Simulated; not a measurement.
# BaTiO3, a composed functional: a self-consistent calculation at fixed positions

Program: an electronic-structure code (development build), plane waves with its own PAW datasets. The cell matches entry 9016624 of the Crystallography Open Database, at 0.987 times its volume per atom.

## Input

Lengths are in Å, energies in eV and positions fractional. Keys for the starting density, mixing and convergence are left out.

```yaml
crystal:
  lattice:
    - [3.987114, 0.0, 0.0]
    - [0.011411, 3.987094, 0.0]
    - [0.011411, 0.011381, 3.987084]
  atoms:
    - { symbol: Ba, position: [0.0, 0.0, 0.0] }
    - { symbol: Ti, position: [0.4893, 0.4893, 0.4893], spin: 1.0 }
    - { symbol: O, position: [0.5113, 0.5113, 0.02] }
    - { symbol: O, position: [0.02, 0.5113, 0.5113] }
    - { symbol: O, position: [0.5113, 0.02, 0.5113] }
kpoints:
  mp_grid: { grid: [3, 3, 3], shift: [0, 0, 0] }
magnetization:
  spin_polarized: true
scf:
  occupations: { method: fermi_dirac }
hamiltonian:
  pseudopotentials: { kind: paw }
  xc:
    exchange: pbe
    correlation: pbe
    exx: { coeff: 0.261, omega: 0.211 }
basis:
  ecutwfc: 420
```

## Result

The hybrid ran on the mesh above. Its free energy and density were then corrected to a 5×5×5 mesh, by adding the change that a PBE run showed between the two meshes.

- Free energy: -10163.6873 eV per cell, -2032.7375 eV per atom (its zero depends on the PAW datasets)
- Valence electrons: 40
- k-points at the start of the run: 6
- Spin: collinear, with every site's spin moment under 0.01 μB

Electrons near each atom are the smooth valence density's integral over a sphere (radii in Å: Ba 1.40, Ti 1.40, O 0.95). The spheres may overlap, only waves up to 11 Å⁻¹ are summed, and the values aren't ionic charges.

| Atom | Electrons |
|---|---|
| Ba 1 | 7.43 |
| Ti 2 | 11.89 |
| O 3 | 5.77 |
| O 4 | 5.77 |
| O 5 | 5.77 |

Long-wave Fourier components of the smooth valence density, as its integral over the cell times exp(-iG·r), in electrons:

| h k l | d, Å | Re | Im |
|---|---|---|---|
| 1 0 0 | 3.987 | -8.49 | -0.51 |
| 0 0 1 | 3.987 | -8.49 | -0.51 |
| 0 1 0 | 3.987 | -8.49 | -0.51 |
| 1 0 1 | 2.823 | 5.49 | 2.05 |
| 0 1 1 | 2.823 | 5.49 | 2.05 |
| 1 1 0 | 2.823 | 5.49 | 2.05 |
| 0 1 -1 | 2.815 | 5.40 | 0.00 |
| 1 0 -1 | 2.815 | 5.40 | 0.00 |
| 1 -1 0 | 2.815 | 5.40 | 0.00 |
| 1 1 1 | 2.308 | 6.86 | -4.09 |
| 1 1 -1 | 2.300 | 7.06 | -1.37 |
| 1 -1 1 | 2.300 | 7.06 | -1.37 |
| 1 -1 -1 | 2.300 | 7.06 | 1.37 |
| 2 0 0 | 1.994 | 14.5 | -1.02 |

This state isn't known to be the ground state.
